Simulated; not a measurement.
# Mn3ZnF, PBE with spin-orbit coupling: a self-consistent calculation at fixed positions

Program: an electronic-structure code (development build), plane waves with its own PAW datasets. The cell is a known structure type with other elements put in, then strained and with its atoms displaced. It was generated, and needn't be a real material.

## Input

Lengths are in Å, energies in eV and positions fractional. Keys for the starting density, mixing and convergence are left out.

```yaml
crystal:
  lattice:
    - [3.895309, 0.004913, -0.008213]
    - [0.004913, 3.960538, 0.047678]
    - [-0.008213, 0.047678, 3.971112]
  atoms:
    - { symbol: Mn, position: [0.979849, 0.505088, 0.508549], spin: 4.5, spin_axis: [-0.00207, 0.01201, 0.99993] }
    - { symbol: Mn, position: [0.477708, 0.99858, 0.504525], spin: -4.5, spin_axis: [-0.00207, 0.01201, 0.99993] }
    - { symbol: Mn, position: [0.499382, 0.496144, 0.992123], spin: 4.5, spin_axis: [-0.00207, 0.01201, 0.99993] }
    - { symbol: Zn, position: [0.990735, 0.99632, 0.989835] }
    - { symbol: F, position: [0.461518, 0.513936, 0.508632] }
kpoints:
  mp_grid: { grid: [5, 5, 5], shift: [0.0, 0.5, 0.5] }
magnetization:
  noncollinear: true
  spin_orbit: true
scf:
  occupations: { method: fermi_dirac, width: 0.0107 }
hamiltonian:
  pseudopotentials: { kind: paw_fr }
  xc: pbe
basis:
  ecutwfc: 420
```

## Result

- Free energy: -15820.1397 eV per cell, -3164.0279 eV per atom (its zero depends on the PAW datasets)
- Energy extrapolated to zero smearing: -15820.1391 eV per cell
- Valence electrons: 64
- k-points at the start of the run: 125
- Spin: spinor wavefunctions
- Total spin moment of the cell: about (0.0, 0.0, 3.0) μB

Electrons near each atom are the smooth valence density's integral over a sphere (radii in Å: Mn 1.40, Zn 1.40, F 0.96). The spheres may overlap, only waves up to 11 Å⁻¹ are summed, and the values aren't ionic charges. The spin moments are the program's own, under a smooth weight round each atom that overlaps its neighbours', so an atom can show some of a neighbour's spin and they needn't add up to the total.

| Atom | Electrons | Spin moment (x, y, z), μB |
|---|---|---|
| Mn 1 | 14.80 | 0.00, 0.05, 2.86 |
| Mn 2 | 14.66 | 0.01, -0.04, -3.08 |
| Mn 3 | 14.67 | -0.01, 0.03, 3.01 |
| Zn 4 | 11.42 | 0.00, 0.00, -0.02 |
| F 5 | 6.94 | 0.00, 0.01, 0.33 |

Long-wave Fourier components of the smooth valence density, as its integral over the cell times exp(-iG·r), in electrons:

| h k l | d, Å | Re | Im |
|---|---|---|---|
| 0 0 1 | 3.970 | -8.06 | 2.53 |
| 0 1 0 | 3.960 | -8.13 | 0.93 |
| 1 0 0 | 3.895 | -7.81 | -1.00 |
| 0 1 1 | 2.838 | 3.05 | -1.43 |
| 1 0 -1 | 2.786 | 2.95 | 1.76 |
| 1 1 0 | 2.780 | 3.19 | -0.72 |
| 1 0 1 | 2.775 | 2.95 | 1.77 |
| 1 -1 0 | 2.773 | 3.05 | -1.17 |
| 0 1 -1 | 2.771 | 3.12 | -0.40 |
| 1 -1 -1 | 2.295 | 28.2 | 0.66 |
| 1 1 1 | 2.292 | 28.1 | 2.61 |
| 1 1 -1 | 2.263 | 27.8 | 1.76 |
| 1 -1 1 | 2.253 | 27.8 | 1.46 |
| 0 0 2 | 1.985 | 32.5 | -0.08 |

A later search on this cell and these settings reached a state 6.4 meV per atom lower, so the state above isn't the ground state.
